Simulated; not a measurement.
# Mn2O4Ag2, PBE +U: a self-consistent calculation at fixed positions

Program: an electronic-structure code (development build), plane waves with its own PAW datasets. The cell is a known structure type with other elements put in, at an estimated volume. It was generated, and needn't be a real material.

## Input

Lengths are in Å, energies in eV and positions fractional. Keys for the starting density, mixing and convergence are left out.

```yaml
crystal:
  lattice:
    - [3.033107, 0.0, 0.0]
    - [-3.033106, 5.253504, 0.0]
    - [0.0, -1.751164, 6.269436]
  atoms:
    - { symbol: Mn, position: [0.5, 0.0, 0.5], spin: 4.5 }
    - { symbol: Mn, position: [0.5, 0.5, 0.5], spin: 4.5 }
    - { symbol: O, position: [0.1119, 0.1119, 0.3357], spin: 0.0 }
    - { symbol: O, position: [0.1119, 0.6119, 0.3357], spin: 0.0 }
    - { symbol: O, position: [0.8881, 0.3881, 0.6643], spin: 0.0 }
    - { symbol: O, position: [0.8881, 0.8881, 0.6643], spin: 0.0 }
    - { symbol: Ag, position: [0.0, 0.0, 0.0], spin: 0.0 }
    - { symbol: Ag, position: [0.0, 0.5, 0.0], spin: 0.0 }
kpoints:
  mp_grid: { grid: [7, 4, 3], shift: [0.0, 0.0, 0.0] }
magnetization:
  spin_polarized: true
scf:
  occupations: { method: tetrahedron }
hamiltonian:
  pseudopotentials: { kind: paw }
  xc: pbe
  hubbard:
    projectors: all-electron-ortho-atomic
    sites: [{ species: Mn, l: d, u_eff: 3.61 }]
    double_counting: amf
basis:
  ecutwfc: 420
```

## Result

- Free energy: -25250.6662 eV per cell, -3156.3333 eV per atom (its zero depends on the PAW datasets)
- Valence electrons: 92
- k-points at the start of the run: 43 (the crystal's symmetry wasn't imposed)
- Spin: collinear
- Total spin moment of the cell: about 0.0 μB

Electrons near each atom are the smooth valence density's integral over a sphere (radii in Å: Mn 1.40, O 0.95, Ag 1.40). The spheres may overlap, only waves up to 11 Å⁻¹ are summed, and the values aren't ionic charges. The spin moments are the program's own, from other spheres that don't overlap.

| Atom | Electrons | Spin moment, μB |
|---|---|---|
| Mn 1 | 14.85 | -0.01 |
| Mn 2 | 14.85 | 0.01 |
| O 3 | 5.68 | 0.00 |
| O 4 | 5.68 | 0.00 |
| O 5 | 5.68 | 0.00 |
| O 6 | 5.68 | 0.00 |
| Ag 7 | 18.09 | 0.01 |
| Ag 8 | 18.09 | -0.01 |

Long-wave Fourier components of the smooth valence density, as its integral over the cell times exp(-iG·r), in electrons:

| h k l | d, Å | Re | Im |
|---|---|---|---|
| 0 0 1 | 6.269 | -4.34 | 0.00 |
| 0 0 2 | 3.135 | 38.4 | 0.00 |
| 1 -1 1 | 2.730 | -0.06 | 0.00 |
| 1 -1 -1 | 2.730 | 0.06 | 0.00 |
| 0 2 -1 | 2.602 | 15.9 | 0.00 |
| 1 0 0 | 2.602 | 16.0 | 0.00 |
| 1 -2 0 | 2.602 | 16.0 | 0.00 |
| 0 2 0 | 2.530 | 42.7 | 0.00 |
| 1 0 -1 | 2.530 | 42.8 | 0.00 |
| 1 -2 1 | 2.530 | 42.8 | 0.00 |
| 0 2 -2 | 2.293 | 23.4 | 0.00 |
| 1 0 1 | 2.293 | 23.4 | 0.00 |
| 1 -2 -1 | 2.293 | 23.3 | 0.00 |
| 1 -1 2 | 2.180 | 0.08 | 0.00 |

This state isn't known to be the ground state.
